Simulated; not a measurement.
# As2Ti6, r2SCAN: a self-consistent calculation at fixed positions

Program: an electronic-structure code (development build), plane waves with its own PAW datasets. The cell is disordered. It was generated, and needn't be a real material.

## Input

Lengths are in Å, energies in eV and positions fractional. Keys for the starting density, mixing and convergence are left out.

```yaml
crystal:
  lattice:
    - [6.063117, 0.534684, -1.006965]
    - [0.10302, 5.346285, -0.412342]
    - [0.320975, 0.822846, 4.714231]
  atoms:
    - { symbol: As, position: [0.252702, 0.143363, 0.659253] }
    - { symbol: As, position: [0.023047, 0.500475, 0.267951] }
    - { symbol: Ti, position: [0.179328, 0.935086, 0.210063] }
    - { symbol: Ti, position: [0.7154, 0.816553, 0.960997] }
    - { symbol: Ti, position: [0.122922, 0.682789, 0.734435] }
    - { symbol: Ti, position: [0.880286, 0.280732, 0.842887] }
    - { symbol: Ti, position: [0.530172, 0.586865, 0.510124] }
    - { symbol: Ti, position: [0.478083, 0.277702, 0.077541] }
kpoints:
  mp_grid: { grid: [3, 4, 4], shift: [0.5, 0.0, 0.5] }
magnetization:
  spin_polarized: false
scf:
  occupations: { method: fermi_dirac }
  lower_state_search: "off"
hamiltonian:
  pseudopotentials: { kind: paw }
  xc: r2scan
basis:
  ecutwfc: 500
```

## Result

- Free energy: -24754.9579 eV per cell, -3094.3697 eV per atom (its zero depends on the PAW datasets)
- Energy extrapolated to zero smearing: -24754.7982 eV per cell
- Valence electrons: 102
- k-points at the start of the run: 24
- Spin: not polarised

Electrons near each atom are the smooth valence density's integral over a sphere (radii in Å: As 1.40, Ti 1.40). The spheres may overlap, only waves up to 11 Å⁻¹ are summed, and the values aren't ionic charges.

| Atom | Electrons |
|---|---|
| As 1 | 14.30 |
| As 2 | 14.28 |
| Ti 3 | 10.95 |
| Ti 4 | 10.73 |
| Ti 5 | 10.95 |
| Ti 6 | 10.94 |
| Ti 7 | 10.74 |
| Ti 8 | 10.79 |

Long-wave Fourier components of the smooth valence density, as its integral over the cell times exp(-iG·r), in electrons:

| h k l | d, Å | Re | Im |
|---|---|---|---|
| 1 0 0 | 6.100 | 9.80 | -14.2 |
| 0 1 0 | 5.295 | -7.93 | -2.31 |
| 0 0 1 | 4.753 | 6.86 | 4.88 |
| 1 1 0 | 4.276 | -8.42 | -5.88 |
| 1 0 -1 | 3.929 | 2.94 | 14.8 |
| 1 -1 0 | 3.770 | 0.39 | -12.5 |
| 0 1 1 | 3.742 | 12.1 | 1.84 |
| 1 0 1 | 3.592 | 0.58 | 12.6 |
| 0 1 -1 | 3.362 | 3.64 | -9.39 |
| 1 1 1 | 3.214 | 0.31 | 13.2 |
| 1 -1 -1 | 3.166 | 0.84 | -6.02 |
| 1 1 -1 | 3.145 | -7.20 | 8.79 |
| 2 0 0 | 3.050 | 2.92 | -12.0 |
| 2 1 0 | 2.801 | -7.47 | -3.03 |

This state isn't known to be the ground state.
